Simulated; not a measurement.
# Co2Sb2S2, r2SCAN: a self-consistent calculation at fixed positions

Program: an electronic-structure code (development build), plane waves with its own PAW datasets. The cell is strained, with displaced atoms. It was generated, and needn't be a real material.

## Input

Lengths are in Å, energies in eV and positions fractional. Keys for the starting density, mixing and convergence are left out.

```yaml
crystal:
  lattice:
    - [4.877561, -0.000694, -0.000725]
    - [-0.000833, 5.859003, 0.003155]
    - [-0.000537, 0.001945, 3.614588]
  atoms:
    - { symbol: Co, position: [0.310002, 0.954586, 0.009638] }
    - { symbol: Co, position: [0.743697, 0.501927, 0.537157] }
    - { symbol: Sb, position: [0.046018, 0.380827, 0.010328] }
    - { symbol: Sb, position: [0.963914, 0.881466, 0.451523] }
    - { symbol: S, position: [0.458514, 0.614143, 0.119801] }
    - { symbol: S, position: [0.543602, 0.132599, 0.486891] }
kpoints:
  mp_grid: { grid: [4, 3, 5], shift: [0.0, 0.0, 0.0] }
magnetization:
  spin_polarized: false
scf:
  occupations: { method: fermi_dirac }
  lower_state_search: "off"
hamiltonian:
  pseudopotentials: { kind: paw }
  xc: r2scan
basis:
  ecutwfc: 500
```

## Result

- Free energy: -25073.8609 eV per cell, -4178.9768 eV per atom (its zero depends on the PAW datasets)
- Energy extrapolated to zero smearing: -25073.8352 eV per cell
- Valence electrons: 76
- k-points at the start of the run: 31
- Spin: not polarised

Electrons near each atom are the smooth valence density's integral over a sphere (radii in Å: Co 1.39, Sb 1.40, S 1.32). The spheres may overlap, only waves up to 11 Å⁻¹ are summed, and the values aren't ionic charges.

| Atom | Electrons |
|---|---|
| Co 1 | 17.11 |
| Co 2 | 17.23 |
| Sb 3 | 13.22 |
| Sb 4 | 13.25 |
| S 5 | 5.61 |
| S 6 | 5.43 |

Long-wave Fourier components of the smooth valence density, as the integral over the cell of the density times exp(-iG·r), in electrons:

| h k l | d, Å | Re | Im |
|---|---|---|---|
| 0 1 0 | 5.859 | -0.99 | 4.16 |
| 1 0 0 | 4.878 | 8.46 | 0.38 |
| 1 -1 0 | 3.749 | -5.16 | -20.1 |
| 1 1 0 | 3.748 | -2.77 | -22.3 |
| 0 0 1 | 3.615 | -0.12 | -3.91 |
| 0 1 1 | 3.078 | 11.2 | -9.28 |
| 0 1 -1 | 3.075 | 5.90 | -1.24 |
| 0 2 0 | 2.929 | 24.4 | 18.8 |
| 1 0 -1 | 2.905 | 0.30 | -28.0 |
| 1 0 1 | 2.904 | -6.84 | -30.1 |
| 1 -1 -1 | 2.603 | -18.0 | 16.5 |
| 1 1 1 | 2.602 | -7.04 | -14.1 |
| 1 1 -1 | 2.601 | -13.5 | -10.3 |
| 1 -1 1 | 2.601 | -13.2 | 12.9 |

This state isn't known to be the ground state. Spin polarisation was switched off, and a magnetic state may lie much lower.
